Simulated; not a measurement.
# Sn4Cl8, r2SCAN: a self-consistent calculation at fixed positions

Program: an electronic-structure code (development build), plane waves with its own PAW datasets. The cell is a known structure type with other elements put in, at an estimated volume. It was generated, and needn't be a real material.

## Input

Lengths are in Å, energies in eV and positions fractional. Keys for the starting density, mixing and convergence are left out.

```yaml
crystal:
  lattice:
    - [8.865069, 0.0, 0.0]
    - [0.0, 7.469041, 0.0]
    - [0.0, 0.0, 4.442352]
  atoms:
    - { symbol: Sn, position: [0.0956, 0.2617, 0.25] }
    - { symbol: Sn, position: [0.9044, 0.7383, 0.75] }
    - { symbol: Sn, position: [0.5956, 0.2383, 0.75] }
    - { symbol: Sn, position: [0.4044, 0.7617, 0.25] }
    - { symbol: Cl, position: [0.0742, 0.861, 0.25] }
    - { symbol: Cl, position: [0.9258, 0.139, 0.75] }
    - { symbol: Cl, position: [0.5742, 0.639, 0.75] }
    - { symbol: Cl, position: [0.4258, 0.361, 0.25] }
    - { symbol: Cl, position: [0.837, 0.4768, 0.25] }
    - { symbol: Cl, position: [0.163, 0.5232, 0.75] }
    - { symbol: Cl, position: [0.337, 0.0232, 0.75] }
    - { symbol: Cl, position: [0.663, 0.9768, 0.25] }
kpoints:
  mp_grid: { grid: [2, 3, 4], shift: [0.5, 0.5, 0.5] }
magnetization:
  spin_polarized: false
scf:
  occupations: { method: fermi_dirac, width: 0.0338 }
  lower_state_search: "off"
hamiltonian:
  pseudopotentials: { kind: paw }
  xc: r2scan
basis:
  ecutwfc: 500
```

## Result

- Free energy: -32836.0035 eV per cell, -2736.3336 eV per atom (its zero depends on the PAW datasets)
- Energy extrapolated to zero smearing: -32836.0035 eV per cell
- Valence electrons: 112
- k-points at the start of the run: 4
- Spin: not polarised

Electrons near each atom are the smooth valence density's integral over a sphere (radii in Å: Sn 1.40, Cl 1.28). The spheres may overlap, only waves up to 11 Å⁻¹ are summed, and the values aren't ionic charges.

| Atom | Electrons |
|---|---|
| Sn 1 | 11.87 |
| Sn 2 | 11.87 |
| Sn 3 | 11.87 |
| Sn 4 | 11.87 |
| Cl 5 | 6.23 |
| Cl 6 | 6.23 |
| Cl 7 | 6.23 |
| Cl 8 | 6.23 |
| Cl 9 | 6.20 |
| Cl 10 | 6.20 |
| Cl 11 | 6.20 |
| Cl 12 | 6.20 |

Long-wave Fourier components of the smooth valence density, as its integral over the cell times exp(-iG·r), in electrons:

| h k l | d, Å | Re | Im |
|---|---|---|---|
| 1 1 0 | 5.712 | -1.41 | 0.00 |
| 1 -1 0 | 5.712 | -1.41 | 0.00 |
| 2 0 0 | 4.433 | 17.7 | 0.00 |
| 1 0 1 | 3.972 | -14.4 | 0.00 |
| 1 0 -1 | 3.972 | 14.4 | 0.00 |
| 2 1 0 | 3.812 | -21.8 | 0.00 |
| 2 -1 0 | 3.812 | 21.8 | 0.00 |
| 0 2 0 | 3.735 | -23.1 | 0.00 |
| 1 1 1 | 3.507 | -19.3 | 0.00 |
| 1 1 -1 | 3.507 | 19.3 | 0.00 |
| 1 -1 1 | 3.507 | 19.3 | 0.00 |
| 1 -1 -1 | 3.507 | -19.3 | 0.00 |
| 1 2 0 | 3.442 | 6.21 | 0.00 |
| 1 -2 0 | 3.442 | -6.21 | 0.00 |

This state isn't known to be the ground state.
